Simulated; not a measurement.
# ThB6, r2SCAN: a self-consistent calculation at fixed positions

Program: an electronic-structure code (development build), plane waves with its own PAW datasets. The cell is a known structure type with other elements put in, then strained and with its atoms displaced. It was generated, and needn't be a real material.

## Input

Lengths are in Å, energies in eV and positions fractional. Keys for the starting density, mixing and convergence are left out.

```yaml
crystal:
  lattice:
    - [4.105488, -0.04075, 0.02133]
    - [-0.04075, 4.088786, -0.035361]
    - [0.02133, -0.035361, 3.973372]
  atoms:
    - { symbol: Th, position: [0.017774, 0.008485, 0.990902] }
    - { symbol: B, position: [0.47737, 0.506295, 0.196397] }
    - { symbol: B, position: [0.520338, 0.505713, 0.794827] }
    - { symbol: B, position: [0.181787, 0.499957, 0.53044] }
    - { symbol: B, position: [0.802234, 0.528024, 0.511037] }
    - { symbol: B, position: [0.510975, 0.217934, 0.520075] }
    - { symbol: B, position: [0.535987, 0.769392, 0.4948] }
kpoints:
  mp_grid: { grid: [5, 5, 5], shift: [0.0, 0.5, 0.5] }
magnetization:
  spin_polarized: false
scf:
  occupations: { method: fermi_dirac }
  lower_state_search: "off"
hamiltonian:
  pseudopotentials: { kind: paw }
  xc: r2scan
basis:
  ecutwfc: 500
```

## Result

- Free energy: -14185.8105 eV per cell, -2026.5444 eV per atom (its zero depends on the PAW datasets)
- Energy extrapolated to zero smearing: -14185.7803 eV per cell
- Valence electrons: 30
- k-points at the start of the run: 63
- Spin: not polarised

Electrons near each atom are the smooth valence density's integral over a sphere (radii in Å: Th 1.40, B 1.15). The spheres may overlap, only waves up to 11 Å⁻¹ are summed, and the values aren't ionic charges.

| Atom | Electrons |
|---|---|
| Th 1 | 8.56 |
| B 2 | 3.77 |
| B 3 | 4.13 |
| B 4 | 3.67 |
| B 5 | 4.13 |
| B 6 | 3.66 |
| B 7 | 4.02 |

Long-wave Fourier components of the smooth valence density, as its integral over the cell times exp(-iG·r), in electrons:

| h k l | d, Å | Re | Im |
|---|---|---|---|
| 1 0 0 | 4.105 | -0.32 | -0.04 |
| 0 1 0 | 4.088 | -1.21 | 0.22 |
| 0 0 1 | 3.973 | -0.65 | 1.11 |
| 1 -1 0 | 2.925 | 5.40 | -0.17 |
| 0 1 -1 | 2.874 | 4.60 | -0.29 |
| 1 0 1 | 2.869 | 4.03 | -0.76 |
| 1 1 0 | 2.868 | 4.18 | -0.60 |
| 1 0 -1 | 2.840 | 4.31 | -1.09 |
| 0 1 1 | 2.825 | 4.85 | -0.62 |
| 1 -1 1 | 2.378 | 3.72 | 0.03 |
| 1 -1 -1 | 2.334 | 2.83 | -0.07 |
| 1 1 -1 | 2.331 | 3.79 | -0.35 |
| 1 1 1 | 2.320 | 3.74 | -0.27 |
| 2 0 0 | 2.052 | 2.72 | -0.74 |

This state isn't known to be the ground state.
